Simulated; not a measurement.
# ScSn2, r2SCAN: a self-consistent calculation at fixed positions

Program: an electronic-structure code (development build), plane waves with its own PAW datasets. The cell is a known structure type with other elements put in, at an estimated volume. It was generated, and needn't be a real material.

## Input

Lengths are in Å, energies in eV and positions fractional. Keys for the starting density, mixing and convergence are left out.

```yaml
crystal:
  lattice:
    - [2.025756, 3.508711, 0.0]
    - [-2.025756, 3.508711, 0.0]
    - [0.0, 0.0, 4.527403]
  atoms:
    - { symbol: Sc, position: [0.0, 0.0, 0.0] }
    - { symbol: Sn, position: [0.3333, 0.3334, 0.5] }
    - { symbol: Sn, position: [0.6666, 0.6667, 0.5] }
kpoints:
  mp_grid: { grid: [5, 5, 4], shift: [0.0, 0.0, 0.5] }
magnetization:
  spin_polarized: false
scf:
  occupations: { method: fermi_dirac }
  lower_state_search: "off"
hamiltonian:
  pseudopotentials: { kind: paw }
  xc: r2scan
basis:
  ecutwfc: 500
```

## Result

- Free energy: -14214.0364 eV per cell, -4738.0121 eV per atom (its zero depends on the PAW datasets)
- Energy extrapolated to zero smearing: -14214.0118 eV per cell
- Valence electrons: 39
- k-points at the start of the run: 18
- Spin: not polarised

Electrons near each atom are the smooth valence density's integral over a sphere (radii in Å: Sc 1.40, Sn 1.40). The spheres may overlap, only waves up to 11 Å⁻¹ are summed, and the values aren't ionic charges.

| Atom | Electrons |
|---|---|
| Sc 1 | 9.42 |
| Sn 2 | 13.07 |
| Sn 3 | 13.07 |

Long-wave Fourier components of the smooth valence density, as the integral over the cell of the density times exp(-iG·r), in electrons:

| h k l | d, Å | Re | Im |
|---|---|---|---|
| 0 0 1 | 4.527 | -13.2 | 0.00 |
| 0 1 0 | 3.509 | -2.19 | 0.00 |
| 1 0 0 | 3.509 | -2.19 | 0.00 |
| 1 1 0 | 3.509 | -2.19 | 0.00 |
| 0 1 1 | 2.773 | 13.4 | 0.00 |
| 0 1 -1 | 2.773 | 13.4 | 0.00 |
| 1 0 1 | 2.773 | 13.4 | 0.00 |
| 1 0 -1 | 2.773 | 13.4 | 0.00 |
| 1 1 1 | 2.773 | 13.4 | 0.00 |
| 1 1 -1 | 2.773 | 13.4 | 0.00 |
| 0 0 2 | 2.264 | 17.0 | 0.00 |
| 1 -1 0 | 2.026 | 14.8 | 0.01 |
| 1 2 0 | 2.026 | 14.8 | 0.00 |
| 2 1 0 | 2.026 | 14.8 | 0.00 |

This state isn't known to be the ground state.
